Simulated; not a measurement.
# Li2P2H4O4, PBE: a self-consistent calculation at fixed positions

Program: an electronic-structure code (development build), plane waves with its own PAW datasets. The cell is strained, with displaced atoms. It was generated, and needn't be a real material.

## Input

Lengths are in Å, energies in eV and positions fractional. Keys for the starting density, mixing and convergence are left out.

```yaml
crystal:
  lattice:
    - [0.000316, 5.209553, 0.000835]
    - [4.587662, -2.604498, -0.000209]
    - [2.010337, -0.000855, -6.092908]
  atoms:
    - { symbol: Li, position: [0.259122, 0.008454, 0.997885] }
    - { symbol: Li, position: [0.748458, 0.002922, 0.004116] }
    - { symbol: P, position: [0.808934, 0.606083, 0.741383] }
    - { symbol: P, position: [0.188921, 0.39546, 0.270842] }
    - { symbol: H, position: [0.64814, 0.673195, 0.586377] }
    - { symbol: H, position: [0.943461, 0.280465, 0.419902] }
    - { symbol: H, position: [0.352596, 0.312309, 0.438731] }
    - { symbol: H, position: [0.02596, 0.693431, 0.592109] }
    - { symbol: O, position: [0.936265, 0.838415, 0.845191] }
    - { symbol: O, position: [0.078713, 0.160595, 0.143622] }
    - { symbol: O, position: [0.659054, 0.287868, 0.832244] }
    - { symbol: O, position: [0.365383, 0.746113, 0.131242] }
kpoints:
  mp_grid: { grid: [4, 4, 3], shift: [0.0, 0.0, 0.0] }
magnetization:
  spin_polarized: false
scf:
  occupations: { method: fermi_dirac }
  lower_state_search: "off"
hamiltonian:
  pseudopotentials: { kind: paw }
  xc: pbe
basis:
  ecutwfc: 420
```

## Result

- Free energy: -4258.7796 eV per cell, -354.8983 eV per atom (its zero depends on the PAW datasets)
- Energy extrapolated to zero smearing: -4258.7796 eV per cell
- Valence electrons: 44
- k-points at the start of the run: 26
- Spin: not polarised

Electrons near each atom are the smooth valence density's integral over a sphere (radii in Å: Li 1.40, P 1.39, H 0.66, O 0.95). The spheres may overlap, only waves up to 11 Å⁻¹ are summed, and the values aren't ionic charges.

| Atom | Electrons |
|---|---|
| Li 1 | 4.31 |
| Li 2 | 4.19 |
| P 3 | 9.28 |
| P 4 | 7.32 |
| H 5 | 0.82 |
| H 6 | 0.81 |
| H 7 | 0.72 |
| H 8 | 0.91 |
| O 9 | 6.02 |
| O 10 | 5.89 |
| O 11 | 6.07 |
| O 12 | 5.86 |

Long-wave Fourier components of the smooth valence density, as its integral over the cell times exp(-iG·r), in electrons:

| h k l | d, Å | Re | Im |
|---|---|---|---|
| 0 0 1 | 6.093 | 14.5 | 1.25 |
| 1 0 0 | 4.472 | 5.89 | 0.24 |
| 1 -1 0 | 4.471 | 3.83 | -0.81 |
| 0 1 0 | 4.357 | 3.20 | 0.08 |
| 0 1 1 | 4.225 | 4.78 | -0.31 |
| 1 -1 -1 | 3.918 | -15.9 | 0.56 |
| 1 0 1 | 3.917 | -14.2 | -0.36 |
| 1 0 -1 | 3.357 | 14.5 | -1.20 |
| 1 -1 1 | 3.356 | 14.0 | 0.14 |
| 0 1 -1 | 3.113 | 9.90 | 1.72 |
| 0 0 2 | 3.046 | -3.44 | -0.85 |
| 0 1 2 | 2.972 | 8.42 | 0.03 |
| 1 -1 -2 | 2.731 | -9.28 | 1.71 |
| 1 0 2 | 2.730 | -10.2 | -0.99 |

This state isn't known to be the ground state.
